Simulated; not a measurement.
# O3Cu2Sr, a composed functional: a self-consistent calculation at fixed positions

Program: an electronic-structure code (development build), plane waves with its own PAW datasets. The cell matches entry 4124613 of the Crystallography Open Database, at 0.995 times its volume per atom.

## Input

Lengths are in Å, energies in eV and positions fractional. Keys for the starting density, mixing and convergence are left out.

```yaml
crystal:
  lattice:
    - [1.9625896, 5.77244861, 0.0]
    - [1.9625896, -5.77244861, 0.0]
    - [0.0, 0.0, -3.48716222]
  atoms:
    - { symbol: O, position: [0.5, 0.5, 0.0] }
    - { symbol: Cu, position: [0.3342, 0.6658, 0.0] }
    - { symbol: Cu, position: [0.6658, 0.3342, 0.0] }
    - { symbol: O, position: [0.1699, 0.8301, 0.0] }
    - { symbol: O, position: [0.8301, 0.1699, 0.0] }
    - { symbol: Sr, position: [0.0, 0.0, 0.5] }
kpoints:
  mp_grid: { grid: [5, 5, 5], shift: [0.5, 0.5, 0.0] }
magnetization:
  spin_polarized: false
scf:
  occupations: { method: fermi_dirac, width: 0.055 }
  lower_state_search: "off"
hamiltonian:
  pseudopotentials: { kind: paw }
  xc: { exchange: { rpbe: 0.13, pbe: 0.87 }, correlation: pbe }
basis:
  ecutwfc: 420
```

## Result

- Free energy: -18500.1982 eV per cell, -3083.3664 eV per atom (its zero depends on the PAW datasets)
- Energy extrapolated to zero smearing: -18500.1836 eV per cell
- Valence electrons: 66
- k-points at the start of the run: 27
- Spin: not polarised

Electrons near each atom are the smooth valence density's integral over a sphere (radii in Å: O 0.95, Cu 1.40, Sr 1.40). The spheres may overlap, only waves up to 11 Å⁻¹ are summed, and the values aren't ionic charges.

| Atom | Electrons |
|---|---|
| O 1 | 5.70 |
| Cu 2 | 19.18 |
| Cu 3 | 19.18 |
| O 4 | 5.66 |
| O 5 | 5.66 |
| Sr 6 | 8.15 |

Long-wave Fourier components of the smooth valence density, as its integral over the cell times exp(-iG·r), in electrons:

| h k l | d, Å | Re | Im |
|---|---|---|---|
| 1 -1 0 | 5.772 | -9.69 | 0.00 |
| 0 1 0 | 3.716 | -10.2 | 0.00 |
| 1 0 0 | 3.716 | -10.2 | 0.00 |
| 0 0 1 | 3.487 | 39.8 | 0.00 |
| 1 -1 1 | 2.985 | -19.0 | 0.00 |
| 1 -1 -1 | 2.985 | -19.0 | 0.00 |
| 2 -2 0 | 2.886 | -9.60 | 0.00 |
| 1 -2 0 | 2.748 | 19.2 | 0.00 |
| 2 -1 0 | 2.748 | 19.2 | 0.00 |
| 0 1 1 | 2.543 | -17.3 | 0.00 |
| 0 1 -1 | 2.543 | -17.3 | 0.00 |
| 1 0 1 | 2.543 | -17.3 | 0.00 |
| 1 0 -1 | 2.543 | -17.3 | 0.00 |
| 2 -2 1 | 2.223 | -15.2 | 0.00 |

This state isn't known to be the ground state.
